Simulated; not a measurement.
# Y2Fe2F6, r2SCAN +U: a self-consistent calculation at fixed positions

Program: an electronic-structure code (development build), plane waves with its own PAW datasets. The cell is a known structure type with other elements put in, then strained and with its atoms displaced. It was generated, and needn't be a real material.

## Input

Lengths are in Å, energies in eV and positions fractional. Keys for the starting density, mixing and convergence are left out.

```yaml
crystal:
  lattice:
    - [3.198534, -0.028584, 0.016489]
    - [1.645767, -5.205061, -0.078795]
    - [-0.039196, -0.127187, -7.523021]
  atoms:
    - { symbol: "Y", position: [0.765204, 0.501092, 0.743296] }
    - { symbol: "Y", position: [0.310517, 0.499522, 0.250168] }
    - { symbol: Fe, position: [0.017353, 2.7e-05, 0.991885], spin: 4.0 }
    - { symbol: Fe, position: [0.042957, 0.983046, 0.463385], spin: 4.0 }
    - { symbol: F, position: [0.069573, 0.846889, 0.739535] }
    - { symbol: F, position: [0.892082, 0.189968, 0.259127] }
    - { symbol: F, position: [0.625162, 0.760276, 0.059715] }
    - { symbol: F, position: [0.313984, 0.232823, 0.54504] }
    - { symbol: F, position: [0.39575, 0.246815, 0.958983] }
    - { symbol: F, position: [0.602445, 0.755198, 0.449414] }
kpoints:
  mp_grid: { grid: [6, 4, 3], shift: [0.5, 0.0, 0.0] }
magnetization:
  spin_polarized: true
scf:
  occupations: { method: fermi_dirac }
hamiltonian:
  pseudopotentials: { kind: paw }
  xc: r2scan
  hubbard:
    sites: [{ species: Fe, l: d, u: 4.07, j: 0.7 }]
    projectors: all-electron-ortho-atomic
basis:
  ecutwfc: 500
```

## Result

- Free energy: -21552.9401 eV per cell, -2155.2940 eV per atom (its zero depends on the PAW datasets)
- Energy extrapolated to zero smearing: -21552.9001 eV per cell
- Valence electrons: 96
- k-points at the start of the run: 36
- Spin: collinear
- Total spin moment of the cell: about 5.7 μB

Electrons near each atom are the smooth valence density's integral over a sphere (radii in Å: Y 1.40, Fe 1.40, F 0.96). The spheres may overlap, only waves up to 11 Å⁻¹ are summed, and the values aren't ionic charges. The spin moments are the program's own, from other spheres that don't overlap.

| Atom | Electrons | Spin moment, μB |
|---|---|---|
| Y 1 | 8.87 | -0.09 |
| Y 2 | 9.00 | -0.02 |
| Fe 3 | 15.72 | 2.65 |
| Fe 4 | 16.36 | 2.49 |
| F 5 | 6.77 | 0.02 |
| F 6 | 6.86 | 0.03 |
| F 7 | 6.77 | 0.02 |
| F 8 | 6.77 | 0.01 |
| F 9 | 6.77 | 0.02 |
| F 10 | 6.82 | 0.02 |

Long-wave Fourier components of the smooth valence density, as its integral over the cell times exp(-iG·r), in electrons:

| h k l | d, Å | Re | Im |
|---|---|---|---|
| 0 0 1 | 7.519 | -0.97 | -3.63 |
| 0 1 0 | 5.188 | 19.4 | 0.89 |
| 0 1 1 | 4.339 | -3.05 | -2.69 |
| 0 1 -1 | 4.204 | 3.01 | -0.51 |
| 0 0 2 | 3.760 | 18.5 | 5.54 |
| 0 1 2 | 3.095 | 29.9 | 6.94 |
| 1 1 0 | 3.072 | 17.9 | -5.40 |
| 1 0 0 | 3.041 | 15.9 | -4.21 |
| 0 1 -2 | 2.997 | 27.5 | -5.50 |
| 1 1 -1 | 2.844 | 1.40 | 8.00 |
| 1 1 1 | 2.843 | 0.57 | -0.17 |
| 1 0 -1 | 2.839 | -1.70 | 1.42 |
| 1 0 1 | 2.799 | -1.07 | 5.53 |
| 0 2 0 | 2.594 | 4.58 | 3.20 |

This state isn't known to be the ground state.
